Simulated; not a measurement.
# CsCd3Sn, PBE0: a self-consistent calculation at fixed positions

Program: an electronic-structure code (development build), plane waves with its own PAW datasets. The cell is a known structure type with other elements put in, at an estimated volume. It was generated, and needn't be a real material.

## Input

Lengths are in Å, energies in eV and positions fractional. Keys for the starting density, mixing and convergence are left out.

```yaml
crystal:
  lattice:
    - [5.59448, 0.0, 0.0]
    - [0.0, 5.59448, 0.0]
    - [0.0, 0.0, 5.59448]
  atoms:
    - { symbol: Cs, position: [0.0, 0.0, 0.0] }
    - { symbol: Cd, position: [0.0, 0.5, 0.5] }
    - { symbol: Cd, position: [0.5, 0.0, 0.5] }
    - { symbol: Cd, position: [0.5, 0.5, 0.0] }
    - { symbol: Sn, position: [0.5, 0.5, 0.5] }
kpoints:
  mp_grid: { grid: [2, 2, 2], shift: [0, 0, 0] }
magnetization:
  spin_polarized: false
scf:
  occupations: { method: fermi_dirac }
hamiltonian:
  pseudopotentials: { kind: paw }
  xc: pbe0
basis:
  ecutwfc: 420
```

## Result

The hybrid ran on the mesh above. Its free energy and density were then corrected to a 3×3×3 mesh, by adding the change that a PBE run showed between the two meshes.

- Free energy: -36474.3562 eV per cell, -7294.8712 eV per atom (its zero depends on the PAW datasets)
- Valence electrons: 83
- k-points at the start of the run: 4
- Spin: not polarised

Electrons near each atom are the smooth valence density's integral over a sphere (radii in Å: Cs 1.40, Cd 1.40, Sn 1.40). The spheres may overlap, only waves up to 11 Å⁻¹ are summed, and the values aren't ionic charges.

| Atom | Electrons |
|---|---|
| Cs 1 | 6.67 |
| Cd 2 | 18.73 |
| Cd 3 | 18.73 |
| Cd 4 | 18.73 |
| Sn 5 | 12.37 |

Long-wave Fourier components of the smooth valence density, as its integral over the cell times exp(-iG·r), in electrons:

| h k l | d, Å | Re | Im |
|---|---|---|---|
| 0 0 1 | 5.595 | -23.1 | 0.00 |
| 0 1 0 | 5.595 | -23.1 | 0.00 |
| 1 0 0 | 5.595 | -23.1 | 0.00 |
| 0 1 1 | 3.956 | -1.10 | 0.00 |
| 0 1 -1 | 3.956 | -1.10 | 0.00 |
| 1 0 1 | 3.956 | -1.10 | 0.00 |
| 1 0 -1 | 3.956 | -1.10 | 0.00 |
| 1 1 0 | 3.956 | -1.10 | 0.00 |
| 1 -1 0 | 3.956 | -1.10 | 0.00 |
| 1 1 1 | 3.230 | 37.1 | 0.00 |
| 1 1 -1 | 3.230 | 37.1 | 0.00 |
| 1 -1 1 | 3.230 | 37.1 | 0.00 |
| 1 -1 -1 | 3.230 | 37.1 | 0.00 |
| 0 0 2 | 2.797 | 48.6 | 0.00 |

This state isn't known to be the ground state.
